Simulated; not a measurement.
# Ga2B2O6, PBE: a self-consistent calculation at fixed positions

Program: an electronic-structure code (development build), plane waves with its own PAW datasets. The cell is strained, with displaced atoms. It was generated, and needn't be a real material.

## Input

Lengths are in Å, energies in eV and positions fractional. Keys for the starting density, mixing and convergence are left out.

```yaml
crystal:
  lattice:
    - [2.235894, 4.02342, -0.02412]
    - [-2.117337, 3.954971, -0.015362]
    - [-0.048584, -2.683055, 4.796257]
  atoms:
    - { symbol: Ga, position: [0.032089, 0.979563, 0.99424] }
    - { symbol: Ga, position: [0.498453, 0.495664, 0.5005] }
    - { symbol: B, position: [0.248861, 0.255653, 0.75981] }
    - { symbol: B, position: [0.742872, 0.763877, 0.260573] }
    - { symbol: O, position: [0.55587, 0.244854, 0.751457] }
    - { symbol: O, position: [0.951275, 0.562708, 0.760159] }
    - { symbol: O, position: [0.249741, 0.953965, 0.743045] }
    - { symbol: O, position: [0.455222, 0.736166, 0.240597] }
    - { symbol: O, position: [0.052295, 0.451486, 0.235188] }
    - { symbol: O, position: [0.743484, 0.061422, 0.247193] }
kpoints:
  mp_grid: { grid: [5, 5, 4], shift: [0.0, 0.0, 0.5] }
magnetization:
  spin_polarized: false
scf:
  occupations: { method: cold, width: 0.0119 }
  lower_state_search: "off"
hamiltonian:
  pseudopotentials: { kind: paw }
  xc: pbe
basis:
  ecutwfc: 420
```

## Result

- Free energy: -11287.6527 eV per cell, -1128.7653 eV per atom (its zero depends on the PAW datasets)
- Energy extrapolated to zero smearing: -11287.6527 eV per cell
- Valence electrons: 68
- k-points at the start of the run: 50
- Spin: not polarised

Electrons near each atom are the smooth valence density's integral over a sphere (radii in Å: Ga 1.40, B 1.15, O 0.95). The spheres may overlap, only waves up to 11 Å⁻¹ are summed, and the values aren't ionic charges.

| Atom | Electrons |
|---|---|
| Ga 1 | 13.06 |
| Ga 2 | 12.90 |
| B 3 | 5.81 |
| B 4 | 5.58 |
| O 5 | 5.92 |
| O 6 | 6.01 |
| O 7 | 6.02 |
| O 8 | 6.00 |
| O 9 | 5.96 |
| O 10 | 5.95 |

Long-wave Fourier components of the smooth valence density, as its integral over the cell times exp(-iG·r), in electrons:

| h k l | d, Å | Re | Im |
|---|---|---|---|
| 0 0 1 | 4.783 | 1.07 | 0.43 |
| 1 1 -1 | 3.852 | -0.53 | -0.91 |
| 1 0 0 | 3.729 | -0.45 | -1.85 |
| 0 1 0 | 3.647 | -0.24 | 0.90 |
| 1 1 0 | 3.471 | 12.9 | 0.31 |
| 1 0 -1 | 3.418 | 12.7 | -2.52 |
| 0 1 -1 | 3.341 | 12.1 | 0.45 |
| 1 1 -2 | 2.680 | 22.3 | -1.13 |
| 1 0 1 | 2.620 | 21.9 | -0.90 |
| 0 1 1 | 2.598 | 20.2 | 2.20 |
| 0 0 2 | 2.391 | -8.49 | -0.33 |
| 1 1 1 | 2.318 | -0.67 | -0.86 |
| 1 0 -2 | 2.314 | 0.63 | -2.57 |
| 2 1 -1 | 2.300 | 5.93 | -1.39 |

This state isn't known to be the ground state.
